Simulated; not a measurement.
# Os2Ga4, PBE: a self-consistent calculation at fixed positions

Program: an electronic-structure code (development build), plane waves with its own PAW datasets. The cell is strained, with displaced atoms. It was generated, and needn't be a real material.

## Input

Lengths are in Å, energies in eV and positions fractional. Keys for the starting density, mixing and convergence are left out.

```yaml
crystal:
  lattice:
    - [0.030112, 4.876141, 0.039783]
    - [0.062351, -2.401364, 4.515373]
    - [4.283436, 2.46425, 0.09283]
  atoms:
    - { symbol: Os, position: [0.986897, 0.996552, 2.6e-05] }
    - { symbol: Os, position: [0.269143, 0.508293, 0.496609] }
    - { symbol: Ga, position: [0.657, 0.016744, 0.672048] }
    - { symbol: Ga, position: [0.298645, 0.974487, 0.354617] }
    - { symbol: Ga, position: [0.598801, 0.500137, 0.814108] }
    - { symbol: Ga, position: [0.92988, 0.496088, 0.140682] }
kpoints:
  mp_grid: { grid: [5, 4, 4], shift: [0.0, 0.0, 0.5] }
magnetization:
  spin_polarized: false
scf:
  occupations: { method: fermi_dirac }
  lower_state_search: "off"
hamiltonian:
  pseudopotentials: { kind: paw }
  xc: pbe
basis:
  ecutwfc: 420
```

## Result

- Free energy: -37901.5816 eV per cell, -6316.9303 eV per atom (its zero depends on the PAW datasets)
- Energy extrapolated to zero smearing: -37901.5768 eV per cell
- Valence electrons: 84
- k-points at the start of the run: 40
- Spin: not polarised

Electrons near each atom are the smooth valence density's integral over a sphere (radii in Å: Os 1.40, Ga 1.40). The spheres may overlap, only waves up to 11 Å⁻¹ are summed, and the values aren't ionic charges.

| Atom | Electrons |
|---|---|
| Os 1 | 14.69 |
| Os 2 | 14.71 |
| Ga 3 | 12.16 |
| Ga 4 | 12.17 |
| Ga 5 | 12.16 |
| Ga 6 | 12.18 |

Long-wave Fourier components of the smooth valence density, as its integral over the cell times exp(-iG·r), in electrons:

| h k l | d, Å | Re | Im |
|---|---|---|---|
| 0 1 0 | 4.533 | -0.18 | 1.25 |
| 0 0 1 | 4.266 | -0.58 | 2.26 |
| 1 0 1 | 3.898 | 2.18 | 1.87 |
| 1 -1 0 | 3.824 | -0.17 | 0.56 |
| 1 0 0 | 3.815 | 2.02 | -1.12 |
| 1 -1 1 | 3.807 | 1.92 | -0.80 |
| 0 1 1 | 3.161 | 1.48 | -1.17 |
| 0 1 -1 | 3.055 | -2.50 | -0.60 |
| 1 1 1 | 2.501 | -4.60 | 0.22 |
| 1 -2 0 | 2.459 | -2.56 | 0.01 |
| 1 1 0 | 2.452 | 2.79 | -1.37 |
| 2 -1 1 | 2.438 | -0.18 | 5.61 |
| 1 -2 1 | 2.429 | 2.68 | -0.66 |
| 1 0 2 | 2.406 | 25.2 | -22.3 |

This state isn't known to be the ground state.
